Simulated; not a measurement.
# Se4In4Br4, PBE: a self-consistent calculation at fixed positions

Program: an electronic-structure code (development build), plane waves with its own PAW datasets. The cell is a known structure type with other elements put in, at an estimated volume. It was generated, and needn't be a real material.

## Input

Lengths are in Å, energies in eV and positions fractional. Keys for the starting density, mixing and convergence are left out.

```yaml
crystal:
  lattice:
    - [7.073637, 0.0, 0.0]
    - [0.0, 7.292102, 0.0]
    - [3.352452, 0.0, 7.114943]
  atoms:
    - { symbol: Se, position: [0.7758, 0.1308, 0.4414] }
    - { symbol: Se, position: [0.7242, 0.6308, 0.0586] }
    - { symbol: Se, position: [0.2242, 0.8692, 0.5586] }
    - { symbol: Se, position: [0.2758, 0.3692, 0.9414] }
    - { symbol: In, position: [0.8575, 0.3006, 0.1181] }
    - { symbol: In, position: [0.6425, 0.8006, 0.3819] }
    - { symbol: In, position: [0.1425, 0.6994, 0.8819] }
    - { symbol: In, position: [0.3575, 0.1994, 0.6181] }
    - { symbol: Br, position: [0.767, 0.1026, 0.9163] }
    - { symbol: Br, position: [0.733, 0.6026, 0.5837] }
    - { symbol: Br, position: [0.233, 0.8974, 0.0837] }
    - { symbol: Br, position: [0.267, 0.3974, 0.4163] }
kpoints:
  mp_grid: { grid: [3, 3, 3], shift: [0.5, 0.5, 0.0] }
magnetization:
  spin_polarized: false
scf:
  occupations: { method: fermi_dirac }
  lower_state_search: "off"
hamiltonian:
  pseudopotentials: { kind: paw }
  xc: pbe
basis:
  ecutwfc: 420
```

## Result

- Free energy: -55408.0024 eV per cell, -4617.3335 eV per atom (its zero depends on the PAW datasets)
- Energy extrapolated to zero smearing: -55408.0023 eV per cell
- Valence electrons: 144
- k-points at the start of the run: 10
- Spin: not polarised

Electrons near each atom are the smooth valence density's integral over a sphere (radii in Å: Se 1.40, In 1.40, Br 1.40). The spheres may overlap, only waves up to 11 Å⁻¹ are summed, and the values aren't ionic charges.

| Atom | Electrons |
|---|---|
| Se 1 | 14.94 |
| Se 2 | 14.94 |
| Se 3 | 14.94 |
| Se 4 | 14.94 |
| In 5 | 11.46 |
| In 6 | 11.46 |
| In 7 | 11.46 |
| In 8 | 11.46 |
| Br 9 | 6.12 |
| Br 10 | 6.12 |
| Br 11 | 6.12 |
| Br 12 | 6.12 |

Long-wave Fourier components of the smooth valence density, as the integral over the cell of the density times exp(-iG·r), in electrons:

| h k l | d, Å | Re | Im |
|---|---|---|---|
| 1 0 1 | 6.268 | 46.2 | 0.00 |
| 0 1 1 | 5.093 | -30.2 | 0.00 |
| 0 1 -1 | 5.093 | -30.2 | 0.00 |
| 1 1 0 | 4.810 | -0.19 | 0.00 |
| 1 -1 0 | 4.810 | -0.19 | 0.00 |
| 1 1 1 | 4.753 | -21.9 | 0.00 |
| 1 -1 1 | 4.753 | 21.9 | 0.00 |
| 1 0 -1 | 3.987 | -18.0 | 0.00 |
| 0 2 0 | 3.646 | -27.3 | 0.00 |
| 0 0 2 | 3.558 | 46.2 | 0.00 |
| 1 1 -1 | 3.498 | 9.00 | 0.00 |
| 1 -1 -1 | 3.498 | -9.00 | 0.00 |
| 1 1 2 | 3.434 | -35.5 | 0.00 |
| 1 -1 2 | 3.434 | -35.5 | 0.00 |

This state isn't known to be the ground state.
